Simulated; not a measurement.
# Ge2Ce, r2SCAN: a self-consistent calculation at fixed positions

Program: an electronic-structure code (development build), plane waves with its own PAW datasets. The cell is a known structure type with other elements put in, at an estimated volume. It was generated, and needn't be a real material.

## Input

Lengths are in Å, energies in eV and positions fractional. Keys for the starting density, mixing and convergence are left out.

```yaml
crystal:
  lattice:
    - [3.971443, 0.0, 0.0]
    - [-1.985722, 3.439372, 0.0]
    - [0.0, 0.0, 4.615396]
  atoms:
    - { symbol: Ge, position: [0.3333, 0.6667, 0.5] }
    - { symbol: Ge, position: [0.6666, 0.3333, 0.5] }
    - { symbol: Ce, position: [0.0, 0.0, 0.0] }
kpoints:
  mp_grid: { grid: [5, 5, 4], shift: [0.0, 0.0, 0.0] }
magnetization:
  spin_polarized: false
scf:
  occupations: { method: cold, width: 0.0328 }
  lower_state_search: standard
hamiltonian:
  pseudopotentials: { kind: paw }
  xc: r2scan
basis:
  ecutwfc: 500
```

## Result

- Free energy: -15196.6343 eV per cell, -5065.5448 eV per atom (its zero depends on the PAW datasets)
- Energy extrapolated to zero smearing: -15196.6338 eV per cell
- Valence electrons: 40
- k-points at the start of the run: 27
- Spin: not polarised

Electrons near each atom are the smooth valence density's integral over a sphere (radii in Å: Ge 1.40, Ce 1.40). The spheres may overlap, only waves up to 11 Å⁻¹ are summed, and the values aren't ionic charges.

| Atom | Electrons |
|---|---|
| Ge 1 | 13.45 |
| Ge 2 | 13.45 |
| Ce 3 | 9.36 |

Long-wave Fourier components of the smooth valence density, as the integral over the cell of the density times exp(-iG·r), in electrons:

| h k l | d, Å | Re | Im |
|---|---|---|---|
| 0 0 1 | 4.615 | -15.7 | 0.00 |
| 0 1 0 | 3.439 | -4.89 | 0.00 |
| 1 0 0 | 3.439 | -4.89 | 0.00 |
| 1 -1 0 | 3.439 | -4.89 | 0.00 |
| 0 1 1 | 2.758 | 13.1 | 0.00 |
| 0 1 -1 | 2.758 | 13.1 | 0.00 |
| 1 0 1 | 2.758 | 13.1 | 0.00 |
| 1 0 -1 | 2.758 | 13.1 | 0.00 |
| 1 -1 1 | 2.758 | 13.1 | 0.00 |
| 1 -1 -1 | 2.758 | 13.1 | 0.00 |
| 0 0 2 | 2.308 | 18.7 | 0.00 |
| 1 1 0 | 1.986 | 16.0 | 0.00 |
| 1 -2 0 | 1.986 | 16.0 | 0.00 |
| 2 -1 0 | 1.986 | 16.0 | 0.01 |

This state isn't known to be the ground state. Spin polarisation was switched off, and a magnetic state may lie much lower.
